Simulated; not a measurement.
# Si4Ir4Lu2, PBE: a self-consistent calculation at fixed positions

Program: an electronic-structure code (development build), plane waves with its own PAW datasets. The cell is disordered. It was generated, and needn't be a real material.

## Input

Lengths are in Å, energies in eV and positions fractional. Keys for the starting density, mixing and convergence are left out.

```yaml
crystal:
  lattice:
    - [5.888862, 0.287117, -0.575991]
    - [0.65469, 4.96237, -0.294623]
    - [-0.262669, -0.37272, 5.50475]
  atoms:
    - { symbol: Si, position: [0.505079, 0.02008, 0.919445] }
    - { symbol: Si, position: [0.5052, 0.782846, 0.222328] }
    - { symbol: Si, position: [0.638255, 0.340765, 0.782656] }
    - { symbol: Si, position: [0.295959, 0.428235, 0.900941] }
    - { symbol: Ir, position: [0.824016, 0.599218, 0.511789] }
    - { symbol: Ir, position: [0.139503, 0.104134, 0.063821] }
    - { symbol: Ir, position: [0.142555, 0.037524, 0.600146] }
    - { symbol: Ir, position: [0.726112, 0.122238, 0.396553] }
    - { symbol: Lu, position: [0.292769, 0.486446, 0.437287] }
    - { symbol: Lu, position: [0.897432, 0.674167, 0.035939] }
kpoints:
  mp_grid: { grid: [3, 4, 4], shift: [0.5, 0.5, 0.5] }
magnetization:
  spin_polarized: false
scf:
  occupations: { method: fermi_dirac }
  lower_state_search: "off"
hamiltonian:
  pseudopotentials: { kind: paw }
  xc: pbe
basis:
  ecutwfc: 420
```

## Result

- Free energy: -79747.4166 eV per cell, -7974.7417 eV per atom (its zero depends on the PAW datasets)
- Energy extrapolated to zero smearing: -79747.3169 eV per cell
- Valence electrons: 134
- k-points at the start of the run: 24
- Spin: not polarised

Electrons near each atom are the smooth valence density's integral over a sphere (radii in Å: Si 1.40, Ir 1.40, Lu 1.40). The spheres may overlap, only waves up to 11 Å⁻¹ are summed, and the values aren't ionic charges.

| Atom | Electrons |
|---|---|
| Si 1 | 4.25 |
| Si 2 | 4.08 |
| Si 3 | 4.11 |
| Si 4 | 4.19 |
| Ir 5 | 16.13 |
| Ir 6 | 16.26 |
| Ir 7 | 16.07 |
| Ir 8 | 16.29 |
| Lu 9 | 23.34 |
| Lu 10 | 23.35 |

Long-wave Fourier components of the smooth valence density, as its integral over the cell times exp(-iG·r), in electrons:

| h k l | d, Å | Re | Im |
|---|---|---|---|
| 1 0 0 | 5.777 | 26.2 | -3.58 |
| 0 0 1 | 5.432 | -17.3 | -15.1 |
| 0 1 0 | 4.900 | -8.51 | 2.86 |
| 1 0 -1 | 4.233 | 10.9 | 5.26 |
| 1 1 0 | 4.090 | -13.2 | 9.42 |
| 0 1 -1 | 3.850 | 11.2 | 7.47 |
| 1 0 1 | 3.729 | 17.8 | 7.35 |
| 1 1 -1 | 3.591 | -33.7 | -13.8 |
| 1 -1 0 | 3.462 | 21.1 | -13.6 |
| 0 1 1 | 3.458 | 10.9 | 17.5 |
| 1 1 1 | 3.018 | -4.95 | -10.0 |
| 1 -1 1 | 2.920 | 14.9 | -20.2 |
| 1 -1 -1 | 2.919 | -6.74 | -25.3 |
| 2 0 0 | 2.888 | -27.6 | 10.2 |

This state isn't known to be the ground state.
